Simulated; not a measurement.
# Ru4C2, a composed functional +U: a self-consistent calculation at fixed positions

Program: an electronic-structure code (development build), plane waves with its own PAW datasets. The cell is a known structure type with other elements put in, at an estimated volume. It was generated, and needn't be a real material.

## Input

Lengths are in Å, energies in eV and positions fractional. Keys for the starting density, mixing and convergence are left out.

```yaml
crystal:
  lattice:
    - [3.059918, 0.0, 0.0]
    - [0.0, 4.696719, 0.0]
    - [0.0, 0.0, 4.616654]
  atoms:
    - { symbol: Ru, position: [0.0, 0.347, 0.258] }
    - { symbol: Ru, position: [0.5, 0.153, 0.758] }
    - { symbol: Ru, position: [0.0, 0.653, 0.742] }
    - { symbol: Ru, position: [0.5, 0.847, 0.242] }
    - { symbol: C, position: [0.0, 0.0, 0.0] }
    - { symbol: C, position: [0.5, 0.5, 0.5] }
kpoints:
  mp_grid: { grid: [6, 4, 4], shift: [0.5, 0.0, 0.0] }
magnetization:
  spin_polarized: false
scf:
  occupations: { method: fermi_dirac }
  lower_state_search: "off"
hamiltonian:
  pseudopotentials: { kind: paw }
  xc: { exchange: r2scan, correlation: pbe }
  hubbard:
    projectors: all-electron-ortho-atomic
    sites: [{ species: Ru, l: d, u_eff: 2.04 }]
basis:
  ecutwfc: 500
```

## Result

- Free energy: -24053.7831 eV per cell, -4008.9639 eV per atom (its zero depends on the PAW datasets)
- Energy extrapolated to zero smearing: -24053.6863 eV per cell
- Valence electrons: 72
- k-points at the start of the run: 27
- Spin: not polarised

Electrons near each atom are the smooth valence density's integral over a sphere (radii in Å: Ru 1.40, C 1.06). The spheres may overlap, only waves up to 11 Å⁻¹ are summed, and the values aren't ionic charges.

| Atom | Electrons |
|---|---|
| Ru 1 | 15.73 |
| Ru 2 | 15.73 |
| Ru 3 | 15.73 |
| Ru 4 | 15.73 |
| C 5 | 4.35 |
| C 6 | 4.35 |

Eigenvalues of the Hubbard occupation matrices (for one spin):

- Ru 1 4d: 0.65 0.69 0.71 0.74 0.80
- Ru 2 4d: 0.65 0.69 0.71 0.74 0.80
- Ru 3 4d: 0.65 0.69 0.71 0.74 0.80
- Ru 4 4d: 0.65 0.69 0.71 0.74 0.80

Long-wave Fourier components of the smooth valence density, as its integral over the cell times exp(-iG·r), in electrons:

| h k l | d, Å | Re | Im |
|---|---|---|---|
| 0 1 1 | 3.292 | 6.17 | 0.00 |
| 0 1 -1 | 3.292 | 6.17 | 0.00 |
| 1 1 0 | 2.564 | -14.9 | 0.00 |
| 1 -1 0 | 2.564 | -14.9 | 0.00 |
| 1 0 1 | 2.550 | 2.16 | 0.00 |
| 1 0 -1 | 2.550 | 2.16 | 0.00 |
| 0 2 0 | 2.348 | -6.73 | 0.00 |
| 0 0 2 | 2.308 | -25.4 | 0.00 |
| 1 1 1 | 2.241 | -22.6 | 0.00 |
| 1 1 -1 | 2.241 | 22.6 | 0.00 |
| 1 -1 1 | 2.241 | 22.6 | 0.00 |
| 1 -1 -1 | 2.241 | -22.6 | 0.00 |
| 0 2 1 | 2.093 | 23.4 | 0.00 |
| 0 2 -1 | 2.093 | -23.4 | 0.00 |

This state isn't known to be the ground state.
